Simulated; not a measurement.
# BaMg2Li2Si2, HSE06: a self-consistent calculation at fixed positions

Program: an electronic-structure code (development build), plane waves with its own PAW datasets. The cell is strained, with displaced atoms. It was generated, and needn't be a real material.

## Input

Lengths are in Å, energies in eV and positions fractional. Keys for the starting density, mixing and convergence are left out.

```yaml
crystal:
  lattice:
    - [2.292333, 3.977664, -0.003354]
    - [-2.292119, 3.97754, 0.000716]
    - [-2.29991, 1.322913, 8.707498]
  atoms:
    - { symbol: Ba, position: [0.013809, 0.005276, 0.977813] }
    - { symbol: Mg, position: [0.891678, 0.247186, 0.579088] }
    - { symbol: Mg, position: [0.184707, 0.703242, 0.402253] }
    - { symbol: Li, position: [0.436275, 0.150243, 0.303668] }
    - { symbol: Li, position: [0.53718, 0.864574, 0.718705] }
    - { symbol: Si, position: [0.750378, 0.456088, 0.285169] }
    - { symbol: Si, position: [0.223445, 0.532474, 0.734729] }
kpoints:
  mp_grid: { grid: [3, 3, 1], shift: [0, 0, 0] }
magnetization:
  spin_polarized: false
scf:
  occupations: { method: fermi_dirac, width: 0.0497 }
hamiltonian:
  pseudopotentials: { kind: paw }
  xc: hse06
basis:
  ecutwfc: 420
```

## Result

The hybrid ran on the mesh above. Its free energy and density were then corrected to a 5×5×2 mesh, by adding the change that a PBE run showed between the two meshes.

- Free energy: -11486.6155 eV per cell, -1640.9451 eV per atom (its zero depends on the PAW datasets)
- Valence electrons: 44
- k-points at the start of the run: 5
- Spin: not polarised

Electrons near each atom are the smooth valence density's integral over a sphere (radii in Å: Ba 1.40, Mg 1.40, Li 1.40, Si 1.40). The spheres may overlap, only waves up to 11 Å⁻¹ are summed, and the values aren't ionic charges.

| Atom | Electrons |
|---|---|
| Ba 1 | 7.35 |
| Mg 2 | 8.98 |
| Mg 3 | 8.97 |
| Li 4 | 2.81 |
| Li 5 | 2.81 |
| Si 6 | 3.25 |
| Si 7 | 3.20 |

Long-wave Fourier components of the smooth valence density, as its integral over the cell times exp(-iG·r), in electrons:

| h k l | d, Å | Re | Im |
|---|---|---|---|
| 0 0 1 | 8.706 | -10.1 | 0.43 |
| 0 0 2 | 4.353 | 4.21 | 3.55 |
| 1 1 0 | 3.933 | 13.3 | -1.59 |
| 0 1 1 | 3.928 | 10.7 | 3.15 |
| 1 0 0 | 3.926 | 10.7 | -2.99 |
| 1 1 1 | 3.804 | 0.63 | -0.13 |
| 1 0 -1 | 3.802 | 1.79 | -0.91 |
| 0 1 0 | 3.799 | 1.59 | -0.77 |
| 1 1 -1 | 3.398 | -8.63 | 1.45 |
| 0 1 2 | 3.395 | -7.03 | -3.04 |
| 1 0 1 | 3.391 | -6.70 | 2.78 |
| 1 0 -2 | 3.165 | 0.51 | 1.62 |
| 1 1 2 | 3.164 | 1.09 | 0.27 |
| 0 1 -1 | 3.160 | 1.07 | -1.08 |

This state isn't known to be the ground state.
